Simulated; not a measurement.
# NH3, a composed functional: a self-consistent calculation at fixed positions

Program: an electronic-structure code (development build), plane waves with its own PAW datasets. The system is an isolated atom, molecule or cluster in a periodic box.

## Input

Lengths are in Å, energies in eV and positions fractional. Keys for the starting density, mixing and convergence are left out.

```yaml
crystal:
  lattice:
    - [12.386689, 0.0, 0.0]
    - [0.0, 12.598602, 0.0]
    - [0.0, 0.0, 12.476253]
  atoms:
    - { symbol: "N", position: [0.473098151, 0.475325755, 0.468852545] }
    - { symbol: H, position: [0.455245625, 0.450643188, 0.548022474] }
    - { symbol: H, position: [0.544754375, 0.447588241, 0.451977526] }
    - { symbol: H, position: [0.486126977, 0.552411759, 0.48168424] }
kpoints:
  mp_grid: { grid: [1, 1, 1], shift: [0.0, 0.0, 0.0] }
magnetization:
  spin_polarized: false
scf:
  occupations: { method: fermi_dirac }
  lower_state_search: "off"
hamiltonian:
  pseudopotentials: { kind: paw }
  xc: { exchange: slater, correlation: pbe }
basis:
  ecutwfc: 420
```

## Result

- Free energy: -412.9355 eV per cell, -103.2339 eV per atom (its zero depends on the PAW datasets)
- Energy extrapolated to zero smearing: -412.9355 eV per cell
- Valence electrons: 8
- k-points at the start of the run: 1
- Spin: not polarised

Electrons near each atom are the smooth valence density's integral over a sphere (radii in Å: N 1.02, H 0.66). The spheres may overlap, only waves up to 11 Å⁻¹ are summed, and the values aren't ionic charges.

| Atom | Electrons |
|---|---|
| N 1 | 5.44 |
| H 2 | 0.87 |
| H 3 | 1.03 |
| H 4 | 0.99 |

Long-wave Fourier components of the smooth valence density, as its integral over the cell times exp(-iG·r), in electrons:

| h k l | d, Å | Re | Im |
|---|---|---|---|
| 0 1 0 | 12.599 | -7.61 | -1.09 |
| 0 0 1 | 12.476 | -7.60 | -1.17 |
| 1 0 0 | 12.387 | -7.63 | -1.02 |
| 0 1 1 | 8.865 | 7.08 | 2.14 |
| 0 1 -1 | 8.865 | 7.38 | -0.10 |
| 1 1 0 | 8.833 | 7.13 | 2.00 |
| 1 -1 0 | 8.833 | 7.39 | -0.06 |
| 1 0 1 | 8.790 | 7.14 | 2.08 |
| 1 0 -1 | 8.790 | 7.35 | -0.16 |
| 1 1 1 | 7.209 | -6.54 | -2.96 |
| 1 1 -1 | 7.209 | -7.02 | -0.81 |
| 1 -1 1 | 7.209 | -7.06 | -1.02 |
| 1 -1 -1 | 7.209 | -6.99 | 1.11 |
| 0 2 0 | 6.299 | 6.55 | 1.96 |

This state isn't known to be the ground state.
